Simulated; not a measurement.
# IrZr2F5, PBE: a self-consistent calculation at fixed positions

Program: an electronic-structure code (development build), plane waves with its own PAW datasets. The cell is a crystal's, with a point defect. It was generated, and needn't be a real material.

## Input

Lengths are in Å, energies in eV and positions fractional. Keys for the starting density, mixing and convergence are left out.

```yaml
crystal:
  lattice:
    - [2.596628, 4.555193, -0.036341]
    - [-2.590699, 4.55177, -0.023761]
    - [-0.010099, -0.027856, 4.195464]
  atoms:
    - { symbol: Ir, position: [0.0109, 0.994576, 0.505572] }
    - { symbol: Zr, position: [0.672404, 0.666951, 0.205526] }
    - { symbol: Zr, position: [0.331283, 0.335837, 0.805705] }
    - { symbol: F, position: [0.151973, 0.16091, 0.283051] }
    - { symbol: F, position: [0.686646, 0.161192, 0.278464] }
    - { symbol: F, position: [0.312939, 0.847925, 0.710353] }
    - { symbol: F, position: [0.840088, 0.853144, 0.722765] }
    - { symbol: F, position: [0.845724, 0.309551, 0.728909] }
kpoints:
  mp_grid: { grid: [4, 4, 4], shift: [0.5, 0.5, 0.5] }
magnetization:
  spin_polarized: false
scf:
  occupations: { method: fermi_dirac }
  lower_state_search: "off"
hamiltonian:
  pseudopotentials: { kind: paw }
  xc: pbe
basis:
  ecutwfc: 420
```

## Result

- Free energy: -24329.0385 eV per cell, -3041.1298 eV per atom (its zero depends on the PAW datasets)
- Energy extrapolated to zero smearing: -24328.9269 eV per cell
- Valence electrons: 76
- k-points at the start of the run: 32
- Spin: not polarised

Electrons near each atom are the smooth valence density's integral over a sphere (radii in Å: Ir 1.40, Zr 1.40, F 0.96). The spheres may overlap, only waves up to 11 Å⁻¹ are summed, and the values aren't ionic charges.

| Atom | Electrons |
|---|---|
| Ir 1 | 20.13 |
| Zr 2 | 9.91 |
| Zr 3 | 9.91 |
| F 4 | 6.99 |
| F 5 | 6.94 |
| F 6 | 7.15 |
| F 7 | 6.98 |
| F 8 | 6.98 |

Long-wave Fourier components of the smooth valence density, as its integral over the cell times exp(-iG·r), in electrons:

| h k l | d, Å | Re | Im |
|---|---|---|---|
| 1 1 0 | 4.553 | 10.3 | -5.33 |
| 1 0 0 | 4.510 | 10.7 | 4.30 |
| 0 1 0 | 4.505 | 16.1 | -5.57 |
| 0 0 1 | 4.195 | -13.2 | 6.00 |
| 1 1 -1 | 3.106 | -6.65 | -1.65 |
| 1 0 -1 | 3.088 | -19.3 | -2.84 |
| 0 1 -1 | 3.074 | -11.8 | 0.84 |
| 0 1 1 | 3.067 | -16.8 | -1.01 |
| 1 1 1 | 3.065 | -19.4 | 5.22 |
| 1 0 1 | 3.055 | -6.08 | 3.36 |
| 2 1 0 | 2.621 | 3.99 | -1.03 |
| 1 2 0 | 2.618 | 13.9 | -1.31 |
| 1 -1 0 | 2.594 | 13.5 | 0.62 |
| 2 2 0 | 2.277 | -8.18 | -4.08 |

This state isn't known to be the ground state.
